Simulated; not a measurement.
# RbCd4As3, PBE: a self-consistent calculation at fixed positions

Program: an electronic-structure code (development build), plane waves with its own PAW datasets. The cell is strained, with displaced atoms. It was generated, and needn't be a real material.

## Input

Lengths are in Å, energies in eV and positions fractional. Keys for the starting density, mixing and convergence are left out.

```yaml
crystal:
  lattice:
    - [4.524067, 0.029569, 0.034949]
    - [-2.236426, 3.899038, 0.021552]
    - [-2.157322, 1.413833, 12.315831]
  atoms:
    - { symbol: Rb, position: [0.560215, 0.480244, 0.49034] }
    - { symbol: Cd, position: [0.128096, 0.926563, 0.279097] }
    - { symbol: Cd, position: [0.861127, 0.067688, 0.727867] }
    - { symbol: Cd, position: [0.312873, 0.691153, 0.885332] }
    - { symbol: Cd, position: [0.714024, 0.354007, 0.104312] }
    - { symbol: As, position: [0.271129, 0.778725, 0.699949] }
    - { symbol: As, position: [0.718521, 0.236199, 0.326479] }
    - { symbol: As, position: [0.091204, 0.025569, 0.011977] }
kpoints:
  mp_grid: { grid: [5, 5, 2], shift: [0.5, 0.0, 0.0] }
magnetization:
  spin_polarized: false
scf:
  occupations: { method: fermi_dirac }
  lower_state_search: "off"
hamiltonian:
  pseudopotentials: { kind: paw }
  xc: pbe
basis:
  ecutwfc: 420
```

## Result

- Free energy: -50853.4427 eV per cell, -6356.6803 eV per atom (its zero depends on the PAW datasets)
- Energy extrapolated to zero smearing: -50853.4380 eV per cell
- Valence electrons: 134
- k-points at the start of the run: 26
- Spin: not polarised

Electrons near each atom are the smooth valence density's integral over a sphere (radii in Å: Rb 1.40, Cd 1.40, As 1.40). The spheres may overlap, only waves up to 11 Å⁻¹ are summed, and the values aren't ionic charges.

| Atom | Electrons |
|---|---|
| Rb 1 | 7.52 |
| Cd 2 | 18.81 |
| Cd 3 | 18.84 |
| Cd 4 | 18.82 |
| Cd 5 | 18.69 |
| As 6 | 14.39 |
| As 7 | 14.21 |
| As 8 | 13.95 |

Long-wave Fourier components of the smooth valence density, as its integral over the cell times exp(-iG·r), in electrons:

| h k l | d, Å | Re | Im |
|---|---|---|---|
| 0 0 1 | 12.317 | 18.7 | 0.40 |
| 0 0 2 | 6.159 | -25.3 | 3.94 |
| 0 0 3 | 4.106 | 27.5 | -11.6 |
| 1 0 0 | 3.926 | 12.1 | -2.93 |
| 0 1 0 | 3.883 | 22.2 | -0.08 |
| 1 -1 -1 | 3.872 | 41.9 | 1.60 |
| 0 1 1 | 3.844 | -25.6 | 4.29 |
| 1 0 -1 | 3.833 | -11.0 | -6.01 |
| 1 -1 0 | 3.813 | -19.9 | -10.1 |
| 1 0 1 | 3.654 | 21.8 | -10.5 |
| 1 -1 -2 | 3.584 | 30.1 | -3.33 |
| 0 1 -1 | 3.578 | 23.8 | -1.52 |
| 0 1 2 | 3.487 | -38.0 | -4.55 |
| 1 -1 1 | 3.450 | -44.7 | -5.53 |

This state isn't known to be the ground state.
